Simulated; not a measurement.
# SnMn3Cl, r2SCAN with spin-orbit coupling: a self-consistent calculation at fixed positions

Program: an electronic-structure code (development build), plane waves with its own PAW datasets. The cell is a known structure type with other elements put in, then strained and with its atoms displaced. It was generated, and needn't be a real material.

## Input

Lengths are in Å, energies in eV and positions fractional. Keys for the starting density, mixing and convergence are left out.

```yaml
crystal:
  lattice:
    - [4.243303, -0.004924, 0.043462]
    - [-0.004924, 4.290256, 0.073352]
    - [0.043462, 0.073352, 4.293306]
  atoms:
    - { symbol: Sn, position: [0.972397, 0.045908, 0.082288] }
    - { symbol: Mn, position: [0.996222, 0.479611, 0.487619], spin: 4.5, spin_axis: [0.01012, 0.01708, 0.9998] }
    - { symbol: Mn, position: [0.508944, 0.961057, 0.471953], spin: -4.5, spin_axis: [0.01012, 0.01708, 0.9998] }
    - { symbol: Mn, position: [0.48548, 0.564081, 0.020859], spin: 4.5, spin_axis: [0.01012, 0.01708, 0.9998] }
    - { symbol: Cl, position: [0.548517, 0.509927, 0.548855] }
kpoints:
  mp_grid: { grid: [4, 4, 4], shift: [0.0, 0.5, 0.5] }
magnetization:
  noncollinear: true
  spin_orbit: true
scf:
  occupations: { method: fermi_dirac }
hamiltonian:
  pseudopotentials: { kind: paw_fr }
  xc: r2scan
basis:
  ecutwfc: 500
```

## Result

- Free energy: -18816.8511 eV per cell, -3763.3702 eV per atom (its zero depends on the PAW datasets)
- Energy extrapolated to zero smearing: -18816.8024 eV per cell
- Valence electrons: 66
- k-points at the start of the run: 64
- Spin: spinor wavefunctions
- Total spin moment of the cell: about (0.0, 0.1, 3.6) μB

Electrons near each atom are the smooth valence density's integral over a sphere (radii in Å: Sn 1.40, Mn 1.40, Cl 1.28). The spheres may overlap, only waves up to 11 Å⁻¹ are summed, and the values aren't ionic charges. The spin moments are the program's own, under a smooth weight round each atom that overlaps its neighbours', so an atom can show some of a neighbour's spin and they needn't add up to the total.

| Atom | Electrons | Spin moment (x, y, z), μB |
|---|---|---|
| Sn 1 | 12.44 | 0.00, 0.00, -0.01 |
| Mn 2 | 15.01 | 0.03, 0.05, 2.97 |
| Mn 3 | 14.94 | -0.03, -0.05, -2.95 |
| Mn 4 | 14.70 | 0.03, 0.06, 3.29 |
| Cl 5 | 7.39 | 0.00, 0.00, 0.17 |

Long-wave Fourier components of the smooth valence density, as its integral over the cell times exp(-iG·r), in electrons:

| h k l | d, Å | Re | Im |
|---|---|---|---|
| 0 0 1 | 4.291 | -7.72 | -8.50 |
| 0 1 0 | 4.288 | -6.39 | 3.61 |
| 1 0 0 | 4.243 | -6.49 | 3.13 |
| 0 1 1 | 3.086 | 0.70 | -4.14 |
| 1 0 1 | 3.048 | 0.13 | -4.26 |
| 1 -1 0 | 3.020 | -0.50 | 12.0 |
| 1 1 0 | 3.012 | 0.69 | -9.03 |
| 1 0 -1 | 2.986 | -0.72 | 1.01 |
| 0 1 -1 | 2.983 | 1.26 | 5.26 |
| 1 1 1 | 2.511 | 29.4 | -0.82 |
| 1 -1 -1 | 2.481 | 25.7 | 4.84 |
| 1 -1 1 | 2.459 | 31.2 | 2.84 |
| 1 1 -1 | 2.422 | 30.3 | 1.91 |
| 0 0 2 | 2.145 | 27.6 | -3.92 |

A later search on this cell and these settings reached a state 6.3 meV per atom lower, so the state above isn't the ground state.
